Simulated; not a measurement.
# NiMo2Si2, PBE: a self-consistent calculation at fixed positions

Program: an electronic-structure code (development build), plane waves with its own PAW datasets. The cell is a known structure type with other elements put in, then strained and with its atoms displaced. It was generated, and needn't be a real material.

## Input

Lengths are in Å, energies in eV and positions fractional. Keys for the starting density, mixing and convergence are left out.

```yaml
crystal:
  lattice:
    - [0.01342, 0.032627, 3.473939]
    - [3.852428, -2.501274, 1.728545]
    - [3.83112, 2.489018, -1.69871]
  atoms:
    - { symbol: Ni, position: [0.010193, 0.988644, 0.999342] }
    - { symbol: Mo, position: [0.482853, 0.706506, 0.687704] }
    - { symbol: Mo, position: [0.509625, 0.286431, 0.309599] }
    - { symbol: Si, position: [0.786023, 0.69459, 0.303402] }
    - { symbol: Si, position: [0.224424, 0.302787, 0.704618] }
kpoints:
  mp_grid: { grid: [6, 4, 4], shift: [0.0, 0.5, 0.0] }
magnetization:
  spin_polarized: false
scf:
  occupations: { method: fermi_dirac }
  lower_state_search: "off"
hamiltonian:
  pseudopotentials: { kind: paw }
  xc: pbe
basis:
  ecutwfc: 420
```

## Result

- Free energy: -17024.1068 eV per cell, -3404.8214 eV per atom (its zero depends on the PAW datasets)
- Energy extrapolated to zero smearing: -17024.0460 eV per cell
- Valence electrons: 54
- k-points at the start of the run: 48
- Spin: not polarised

Electrons near each atom are the smooth valence density's integral over a sphere (radii in Å: Ni 1.38, Mo 1.40, Si 1.40). The spheres may overlap, only waves up to 11 Å⁻¹ are summed, and the values aren't ionic charges.

| Atom | Electrons |
|---|---|
| Ni 1 | 18.13 |
| Mo 2 | 12.74 |
| Mo 3 | 12.70 |
| Si 4 | 4.45 |
| Si 5 | 4.42 |

Long-wave Fourier components of the smooth valence density, as its integral over the cell times exp(-iG·r), in electrons:

| h k l | d, Å | Re | Im |
|---|---|---|---|
| 0 1 0 | 4.210 | 8.92 | 0.98 |
| 0 0 1 | 4.197 | 6.52 | 0.03 |
| 0 1 1 | 3.842 | 3.36 | 0.59 |
| 1 1 0 | 3.174 | 16.8 | 0.42 |
| 1 0 -1 | 3.156 | 16.2 | -0.86 |
| 1 0 0 | 2.882 | -0.94 | -1.23 |
| 1 1 -1 | 2.832 | -0.25 | -0.51 |
| 0 1 -1 | 2.511 | 23.8 | 0.97 |
| 1 1 1 | 2.311 | 20.1 | 0.57 |
| 1 -1 -1 | 2.300 | 21.0 | -1.70 |
| 1 2 0 | 2.289 | 20.9 | 1.51 |
| 0 2 1 | 2.285 | 19.6 | 2.15 |
| 0 1 2 | 2.279 | 20.4 | 1.29 |
| 1 0 -2 | 2.271 | 20.1 | -0.78 |

This state isn't known to be the ground state.
